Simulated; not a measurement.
# B2Rb6As4, a composed functional: a self-consistent calculation at fixed positions

Program: an electronic-structure code (development build), plane waves with its own PAW datasets. The cell is a known structure type with other elements put in, then strained and with its atoms displaced. It was generated, and needn't be a real material.

## Input

Lengths are in Å, energies in eV and positions fractional. Keys for the starting density, mixing and convergence are left out.

```yaml
crystal:
  lattice:
    - [4.804669, 4.717336, 0.045467]
    - [4.939102, -4.856197, -0.060172]
    - [3.3895, -0.149065, -8.887028]
  atoms:
    - { symbol: B, position: [0.239927, 0.763728, 0.763776] }
    - { symbol: B, position: [0.78189, 0.200735, 0.260925] }
    - { symbol: Rb, position: [0.120835, 0.844814, 0.239244] }
    - { symbol: Rb, position: [0.865506, 0.153733, 0.724006] }
    - { symbol: As, position: [0.102855, 0.637194, 0.632187] }
    - { symbol: As, position: [0.37132, 0.905329, 0.838708] }
    - { symbol: As, position: [0.911281, 0.360529, 0.351948] }
    - { symbol: As, position: [0.66688, 0.085592, 0.157051] }
    - { symbol: Rb, position: [0.390495, 0.241586, 0.462081] }
    - { symbol: Rb, position: [0.742236, 0.644251, 0.01146] }
    - { symbol: Rb, position: [0.661658, 0.759769, 0.521584] }
    - { symbol: Rb, position: [0.272867, 0.315512, 0.969196] }
kpoints:
  mp_grid: { grid: [3, 3, 2], shift: [0.5, 0.0, 0.5] }
magnetization:
  spin_polarized: false
scf:
  occupations: { method: cold, width: 0.2609 }
  lower_state_search: "off"
hamiltonian:
  pseudopotentials: { kind: paw }
  xc: { exchange: { pbe: 0.29, rpbe: 0.71 }, correlation: pbe }
basis:
  ecutwfc: 420
```

## Result

- Free energy: -39390.3058 eV per cell, -3282.5255 eV per atom (its zero depends on the PAW datasets)
- Energy extrapolated to zero smearing: -39390.3058 eV per cell
- Valence electrons: 120
- k-points at the start of the run: 9
- Spin: not polarised

Electrons near each atom are the smooth valence density's integral over a sphere (radii in Å: B 1.15, Rb 1.40, As 1.40). The spheres may overlap, only waves up to 11 Å⁻¹ are summed, and the values aren't ionic charges.

| Atom | Electrons |
|---|---|
| B 1 | 3.00 |
| B 2 | 3.16 |
| Rb 3 | 7.47 |
| Rb 4 | 7.46 |
| As 5 | 14.04 |
| As 6 | 14.47 |
| As 7 | 14.23 |
| As 8 | 14.44 |
| Rb 9 | 7.49 |
| Rb 10 | 7.46 |
| Rb 11 | 7.48 |
| Rb 12 | 7.46 |

Long-wave Fourier components of the smooth valence density, as the integral over the cell of the density times exp(-iG·r), in electrons:

| h k l | d, Å | Re | Im |
|---|---|---|---|
| 0 0 1 | 8.880 | -3.44 | -0.66 |
| 0 1 0 | 6.655 | 8.19 | -0.26 |
| 1 0 0 | 6.533 | 6.41 | 3.01 |
| 0 1 1 | 6.215 | -7.43 | -0.33 |
| 1 0 1 | 5.999 | 9.19 | -4.14 |
| 1 1 1 | 4.805 | 4.31 | -4.46 |
| 1 -1 0 | 4.784 | -34.8 | 2.11 |
| 1 0 -1 | 4.744 | -38.6 | 3.21 |
| 0 1 -1 | 4.733 | 36.1 | 0.71 |
| 1 1 0 | 4.549 | -7.58 | 1.79 |
| 0 0 2 | 4.440 | -8.12 | -0.30 |
| 0 1 2 | 4.281 | -5.62 | -0.86 |
| 1 -1 -1 | 4.252 | 5.08 | 0.17 |
| 1 -1 1 | 4.173 | 4.95 | -1.42 |

This state isn't known to be the ground state.
